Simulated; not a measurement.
# EuKS2, PBE: a self-consistent calculation at fixed positions

Program: an electronic-structure code (development build), plane waves with its own PAW datasets. The cell matches entry 2105800 of the Crystallography Open Database, at 0.985 times its volume per atom.

## Input

Lengths are in Å, energies in eV and positions fractional. Keys for the starting density, mixing and convergence are left out.

```yaml
crystal:
  lattice:
    - [4.077701, 0.0, 0.0]
    - [-2.038851, 3.531394, 0.0]
    - [-2.038851, 1.177131, 7.237524]
  atoms:
    - { symbol: Eu, position: [0.5, 0.5, 0.5] }
    - { symbol: K, position: [0.0, 0.0, 0.0] }
    - { symbol: S, position: [0.23536, 0.76464, 0.70608] }
    - { symbol: S, position: [0.76464, 0.23536, 0.29392] }
kpoints:
  mp_grid: { grid: [5, 5, 3], shift: [0.0, 0.0, 0.0] }
magnetization:
  spin_polarized: false
scf:
  occupations: { method: fermi_dirac }
  lower_state_search: "off"
hamiltonian:
  pseudopotentials: { kind: paw }
  xc: pbe
basis:
  ecutwfc: 420
```

## Result

- Free energy: -12108.9118 eV per cell, -3027.2279 eV per atom (its zero depends on the PAW datasets)
- Energy extrapolated to zero smearing: -12108.5056 eV per cell
- Valence electrons: 38
- k-points at the start of the run: 24
- Spin: not polarised

Electrons near each atom are the smooth valence density's integral over a sphere (radii in Å: Eu 1.40, K 1.40, S 1.32). The spheres may overlap, only waves up to 11 Å⁻¹ are summed, and the values aren't ionic charges.

| Atom | Electrons |
|---|---|
| Eu 1 | 14.73 |
| K 2 | 7.87 |
| S 3 | 5.36 |
| S 4 | 5.36 |

Long-wave Fourier components of the smooth valence density, as its integral over the cell times exp(-iG·r), in electrons:

| h k l | d, Å | Re | Im |
|---|---|---|---|
| 0 0 1 | 7.237 | -10.0 | 0.00 |
| 0 0 2 | 3.619 | 10.9 | 0.00 |
| 1 0 0 | 3.486 | -4.44 | 0.00 |
| 0 1 0 | 3.486 | -4.44 | 0.00 |
| 1 -1 -1 | 3.486 | -4.44 | 0.00 |
| 0 1 1 | 3.358 | 9.77 | 0.00 |
| 1 0 -1 | 3.358 | 9.77 | 0.00 |
| 1 -1 0 | 3.358 | 9.77 | 0.00 |
| 0 1 -1 | 2.960 | 19.4 | 0.00 |
| 1 0 1 | 2.960 | 19.4 | 0.00 |
| 1 -1 -2 | 2.960 | 19.4 | 0.00 |
| 0 1 2 | 2.740 | -2.18 | 0.00 |
| 1 0 -2 | 2.740 | -2.18 | 0.00 |
| 1 -1 1 | 2.740 | -2.18 | 0.00 |

This state isn't known to be the ground state.
